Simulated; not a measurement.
# Sb2Au2Gd2, PBE +U with spin-orbit coupling: a self-consistent calculation at fixed positions

Program: an electronic-structure code (development build), plane waves with its own PAW datasets. The cell is a known structure type with other elements put in, at an estimated volume. It was generated, and needn't be a real material.

## Input

Lengths are in Å, energies in eV and positions fractional. Keys for the starting density, mixing and convergence are left out.

```yaml
crystal:
  lattice:
    - [4.702172, 0.0, 0.0]
    - [-2.351086, 4.072202, 0.0]
    - [0.0, 0.0, 7.768018]
  atoms:
    - { symbol: Sb, position: [0.3333, 0.6667, 0.48] }
    - { symbol: Sb, position: [0.6666, 0.3333, 0.98] }
    - { symbol: Au, position: [0.3333, 0.6667, 0.046] }
    - { symbol: Au, position: [0.6666, 0.3333, 0.546] }
    - { symbol: Gd, position: [0.0, 0.0, 0.0], spin: 7, spin_axis: [0.0, 0.0, 1.0] }
    - { symbol: Gd, position: [0.0, 0.0, 0.5], spin: 7, spin_axis: [0.0, 0.0, 1.0] }
kpoints:
  mp_grid: { grid: [5, 5, 3], shift: [0.0, 0.0, 0.5] }
magnetization:
  noncollinear: true
  spin_orbit: true
scf:
  occupations: { method: fermi_dirac }
hamiltonian:
  pseudopotentials: { kind: paw_fr }
  xc: pbe
  hubbard:
    projectors: all-electron-ortho-atomic
    sites: [{ species: Gd, l: f, u_eff: 5.97 }]
basis:
  ecutwfc: 420
```

## Result

- Free energy: -58029.3144 eV per cell, -9671.5524 eV per atom (its zero depends on the PAW datasets)
- Energy extrapolated to zero smearing: -58029.2588 eV per cell
- Valence electrons: 104
- k-points at the start of the run: 40
- Spin: spinor wavefunctions
- Total spin moment of the cell: about (0.0, 0.0, 15.2) μB

Electrons near each atom are the smooth valence density's integral over a sphere (radii in Å: Sb 1.40, Au 1.40, Gd 1.40). The spheres may overlap, only waves up to 11 Å⁻¹ are summed, and the values aren't ionic charges. The spin moments are the program's own, under a smooth weight round each atom that overlaps its neighbours', so an atom can show some of a neighbour's spin and they needn't add up to the total.

| Atom | Electrons | Spin moment (x, y, z), μB |
|---|---|---|
| Sb 1 | 13.49 | 0.00, 0.00, 0.03 |
| Sb 2 | 13.49 | 0.00, 0.00, 0.03 |
| Au 3 | 18.09 | 0.00, 0.00, 0.02 |
| Au 4 | 18.09 | 0.00, 0.00, 0.02 |
| Gd 5 | 16.15 | 0.00, 0.00, 6.83 |
| Gd 6 | 16.15 | 0.00, 0.00, 6.83 |

Eigenvalues of the Hubbard occupation matrices (spin and orbital together):

- Gd 5 4f: 0.00 0.00 0.00 0.00 0.00 0.01 0.01 1.00 1.00 1.00 1.00 1.00 1.00 1.00
- Gd 6 4f: 0.00 0.00 0.00 0.00 0.00 0.01 0.01 1.00 1.00 1.00 1.00 1.00 1.00 1.00

Long-wave Fourier components of the smooth valence density, as its integral over the cell times exp(-iG·r), in electrons:

| h k l | d, Å | Re | Im |
|---|---|---|---|
| 0 1 0 | 4.072 | 0.30 | 0.00 |
| 1 0 0 | 4.072 | 0.29 | -0.01 |
| 1 -1 0 | 4.072 | 0.29 | -0.01 |
| 0 0 2 | 3.884 | 69.5 | -10.0 |
| 0 1 1 | 3.607 | 8.84 | 4.81 |
| 0 1 -1 | 3.607 | -8.84 | 4.81 |
| 1 0 1 | 3.607 | -8.84 | -4.81 |
| 1 0 -1 | 3.607 | 8.84 | -4.81 |
| 1 -1 1 | 3.607 | 8.84 | 4.81 |
| 1 -1 -1 | 3.607 | -8.84 | 4.81 |
| 0 1 2 | 2.811 | 2.46 | 3.86 |
| 0 1 -2 | 2.811 | 2.46 | -3.86 |
| 1 0 2 | 2.811 | 2.44 | 3.85 |
| 1 0 -2 | 2.811 | 2.45 | -3.86 |

This state isn't known to be the ground state.
